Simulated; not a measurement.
# Co2Cl4, PBE: a self-consistent calculation at fixed positions

Program: an electronic-structure code (development build), plane waves with its own PAW datasets. The cell is a slab in vacuum. It was generated, and needn't be a real material.

## Input

Lengths are in Å, energies in eV and positions fractional. Keys for the starting density, mixing and convergence are left out.

```yaml
crystal:
  lattice:
    - [3.53411, 0.0, 0.0]
    - [1.929472, 5.978799, 0.0]
    - [0.0, 0.0, 14.282942]
  atoms:
    - { symbol: Co, position: [0.754288, 0.959486, 0.11231], spin: 3.0 }
    - { symbol: Co, position: [0.281267, 0.839981, 0.325999], spin: 3.0 }
    - { symbol: Cl, position: [0.419601, 0.675755, 0.164303], spin: 0.0 }
    - { symbol: Cl, position: [0.9474, 0.546405, 0.366306], spin: 0.0 }
    - { symbol: Cl, position: [0.151573, 0.219176, 0.053353], spin: 0.0 }
    - { symbol: Cl, position: [0.674626, 0.077902, 0.255651], spin: 0.0 }
kpoints:
  mp_grid: { grid: [5, 3, 1], shift: [0.5, 0.5, 0.0] }
magnetization:
  spin_polarized: true
scf:
  occupations: { method: fermi_dirac }
hamiltonian:
  pseudopotentials: { kind: paw }
  xc: pbe
basis:
  ecutwfc: 420
```

## Result

- Free energy: -14572.0989 eV per cell, -2428.6831 eV per atom (its zero depends on the PAW datasets)
- Energy extrapolated to zero smearing: -14572.0479 eV per cell
- Valence electrons: 62
- k-points at the start of the run: 8
- Spin: collinear
- Total spin moment of the cell: about 6.0 μB

Electrons near each atom are the smooth valence density's integral over a sphere (radii in Å: Co 1.39, Cl 1.28). The spheres may overlap, only waves up to 11 Å⁻¹ are summed, and the values aren't ionic charges. The spin moments are the program's own, from other spheres that don't overlap.

| Atom | Electrons | Spin moment, μB |
|---|---|---|
| Co 1 | 16.13 | 2.43 |
| Co 2 | 15.90 | 2.47 |
| Cl 3 | 6.18 | 0.20 |
| Cl 4 | 6.14 | 0.14 |
| Cl 5 | 6.15 | 0.16 |
| Cl 6 | 6.30 | 0.16 |

Long-wave Fourier components of the smooth valence density, as its integral over the cell times exp(-iG·r), in electrons:

| h k l | d, Å | Re | Im |
|---|---|---|---|
| 0 0 1 | 14.283 | 10.2 | -45.5 |
| 0 0 2 | 7.141 | -11.6 | -5.44 |
| 0 1 0 | 5.979 | 21.0 | 15.2 |
| 0 1 1 | 5.515 | 25.7 | -22.5 |
| 0 1 -1 | 5.515 | -4.19 | 8.97 |
| 0 0 3 | 4.761 | 9.26 | -13.0 |
| 0 1 2 | 4.584 | -11.3 | -21.4 |
| 0 1 -2 | 4.584 | 2.34 | 0.28 |
| 0 1 3 | 3.724 | 0.35 | -0.33 |
| 0 1 -3 | 3.724 | -0.84 | 8.45 |
| 0 0 4 | 3.571 | -18.5 | -19.0 |
| 1 1 0 | 3.413 | 3.00 | 2.35 |
| 1 0 0 | 3.363 | -1.38 | -0.12 |
| 1 1 1 | 3.320 | -3.53 | 4.31 |

This state isn't known to be the ground state.
